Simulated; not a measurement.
# O8La4PdLi, PBE: a self-consistent calculation at fixed positions

Program: an electronic-structure code (development build), plane waves with its own PAW datasets. The cell is a known structure type with other elements put in, then strained and with its atoms displaced. It was generated, and needn't be a real material.

## Input

Lengths are in Å, energies in eV and positions fractional. Keys for the starting density, mixing and convergence are left out.

```yaml
crystal:
  lattice:
    - [-5.767868, 0.001461, -0.002785]
    - [0.00146, -5.717835, 0.026942]
    - [0.00228, 2.829773, 6.169601]
  atoms:
    - { symbol: O, position: [0.769339, 0.749874, 0.006251] }
    - { symbol: O, position: [0.249771, 0.22476, 0.98813] }
    - { symbol: O, position: [0.748117, 0.270124, 0.00828] }
    - { symbol: O, position: [0.248774, 0.774149, 0.002188] }
    - { symbol: La, position: [0.99931, 0.122988, 0.292566] }
    - { symbol: La, position: [0.988559, 0.858562, 0.706687] }
    - { symbol: La, position: [0.48644, 0.354182, 0.700877] }
    - { symbol: La, position: [0.503766, 0.640112, 0.309453] }
    - { symbol: Pd, position: [0.491972, 0.98823, 0.991434] }
    - { symbol: O, position: [0.752556, 0.989743, 0.496525] }
    - { symbol: O, position: [0.241253, 0.499113, 0.519263] }
    - { symbol: O, position: [0.240802, 0.014473, 0.513857] }
    - { symbol: O, position: [0.76955, 0.490264, 0.488332] }
    - { symbol: Li, position: [0.998487, 0.478615, 0.006354] }
kpoints:
  mp_grid: { grid: [3, 4, 3], shift: [0.5, 0.5, 0.0] }
magnetization:
  spin_polarized: false
scf:
  occupations: { method: fermi_dirac }
  lower_state_search: "off"
hamiltonian:
  pseudopotentials: { kind: paw }
  xc: pbe
basis:
  ecutwfc: 420
```

## Result

- Free energy: -36735.3396 eV per cell, -2623.9528 eV per atom (its zero depends on the PAW datasets)
- Energy extrapolated to zero smearing: -36735.2309 eV per cell
- Valence electrons: 113
- k-points at the start of the run: 18
- Spin: not polarised

Electrons near each atom are the smooth valence density's integral over a sphere (radii in Å: O 0.95, La 1.40, Pd 1.40, Li 1.40). The spheres may overlap, only waves up to 11 Å⁻¹ are summed, and the values aren't ionic charges.

| Atom | Electrons |
|---|---|
| O 1 | 5.58 |
| O 2 | 5.64 |
| O 3 | 5.59 |
| O 4 | 5.66 |
| La 5 | 8.33 |
| La 6 | 8.33 |
| La 7 | 8.31 |
| La 8 | 8.27 |
| Pd 9 | 17.67 |
| O 10 | 5.72 |
| O 11 | 5.70 |
| O 12 | 5.72 |
| O 13 | 5.69 |
| Li 14 | 3.37 |

Long-wave Fourier components of the smooth valence density, as its integral over the cell times exp(-iG·r), in electrons:

| h k l | d, Å | Re | Im |
|---|---|---|---|
| 0 0 1 | 6.183 | 8.29 | 1.43 |
| 1 0 0 | 5.768 | -11.1 | -0.64 |
| 0 1 0 | 5.208 | 14.6 | 0.71 |
| 0 1 -1 | 5.171 | 13.5 | 0.33 |
| 1 0 -1 | 4.220 | -14.4 | 0.32 |
| 1 0 1 | 4.216 | -8.98 | -1.69 |
| 1 -1 0 | 3.867 | 0.22 | -2.33 |
| 1 1 0 | 3.864 | -2.34 | -2.49 |
| 1 -1 1 | 3.850 | -4.60 | -2.73 |
| 1 1 -1 | 3.850 | -0.98 | -1.19 |
| 0 1 1 | 3.359 | 12.0 | 1.37 |
| 0 1 -2 | 3.329 | 10.8 | -0.89 |
| 0 0 2 | 3.091 | 36.3 | 0.17 |
| 1 -1 -1 | 2.904 | -26.5 | -2.29 |

This state isn't known to be the ground state.
